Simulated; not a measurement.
# Sb2Tm6Fe, a composed functional: a self-consistent calculation at fixed positions

Program: an electronic-structure code (development build), plane waves with its own PAW datasets. The cell is a slab in vacuum. It was generated, and needn't be a real material.

## Input

Lengths are in Å, energies in eV and positions fractional. Keys for the starting density, mixing and convergence are left out.

```yaml
crystal:
  lattice:
    - [4.177968, 0.0, 0.0]
    - [-0.013446, 8.083012, 0.0]
    - [0.0, 0.0, 22.77715049]
  atoms:
    - { symbol: Sb, position: [0.029719, 0.250157, 0.40267918] }
    - { symbol: Sb, position: [0.91677, 0.257612, 0.61054267] }
    - { symbol: Tm, position: [0.982883, 0.02088, 0.51482688] }
    - { symbol: Tm, position: [0.049102, 0.614123, 0.42973826] }
    - { symbol: Tm, position: [0.941049, 0.631328, 0.57670585] }
    - { symbol: Tm, position: [0.477212, 0.365849, 0.50299526] }
    - { symbol: Tm, position: [0.49876, 0.941536, 0.62681899] }
    - { symbol: Tm, position: [0.48738, 0.958049, 0.37318101] }
    - { symbol: Fe, position: [0.471331, 0.764449, 0.49496043] }
kpoints:
  mp_grid: { grid: [4, 3, 1], shift: [0.5, 0.5, 0.0] }
magnetization:
  spin_polarized: false
scf:
  occupations: { method: fermi_dirac }
  lower_state_search: "off"
hamiltonian:
  pseudopotentials: { kind: paw }
  xc:
    exchange: { pbe: { weight: 1.0, kappa: 0.644, mu: 0.1114 } }
    correlation: pbesol
efield:
  axis: 3
  dipole_correction: true
basis:
  ecutwfc: 420
```

## Result

- Free energy: -93895.8855 eV per cell, -10432.8762 eV per atom (its zero depends on the PAW datasets)
- Energy extrapolated to zero smearing: -93894.7149 eV per cell
- Valence electrons: 184
- k-points at the start of the run: 6
- Spin: not polarised

Electrons near each atom are the smooth valence density's integral over a sphere (radii in Å: Sb 1.40, Tm 1.40, Fe 1.40). The spheres may overlap, only waves up to 11 Å⁻¹ are summed, and the values aren't ionic charges.

| Atom | Electrons |
|---|---|
| Sb 1 | 13.21 |
| Sb 2 | 13.19 |
| Tm 3 | 20.91 |
| Tm 4 | 20.95 |
| Tm 5 | 20.88 |
| Tm 6 | 20.88 |
| Tm 7 | 20.83 |
| Tm 8 | 20.79 |
| Fe 9 | 15.50 |

Long-wave Fourier components of the smooth valence density, as its integral over the cell times exp(-iG·r), in electrons:

| h k l | d, Å | Re | Im |
|---|---|---|---|
| 0 0 1 | 22.777 | -158 | 3.86 |
| 0 0 2 | 11.389 | 93.0 | -5.66 |
| 0 1 0 | 8.083 | 17.5 | 11.7 |
| 0 1 1 | 7.618 | -9.48 | -9.48 |
| 0 1 -1 | 7.618 | -7.81 | -11.4 |
| 0 0 3 | 7.592 | -23.5 | 4.82 |
| 0 1 2 | 6.591 | -9.54 | 4.54 |
| 0 1 -2 | 6.591 | -12.5 | 9.53 |
| 0 0 4 | 5.694 | -19.6 | -2.51 |
| 0 1 3 | 5.534 | 24.2 | 2.23 |
| 0 1 -3 | 5.534 | 27.1 | -7.47 |
| 0 1 4 | 4.655 | -22.0 | -9.46 |
| 0 1 -4 | 4.655 | -22.8 | 5.78 |
| 0 0 5 | 4.555 | 24.2 | 0.81 |

This state isn't known to be the ground state.
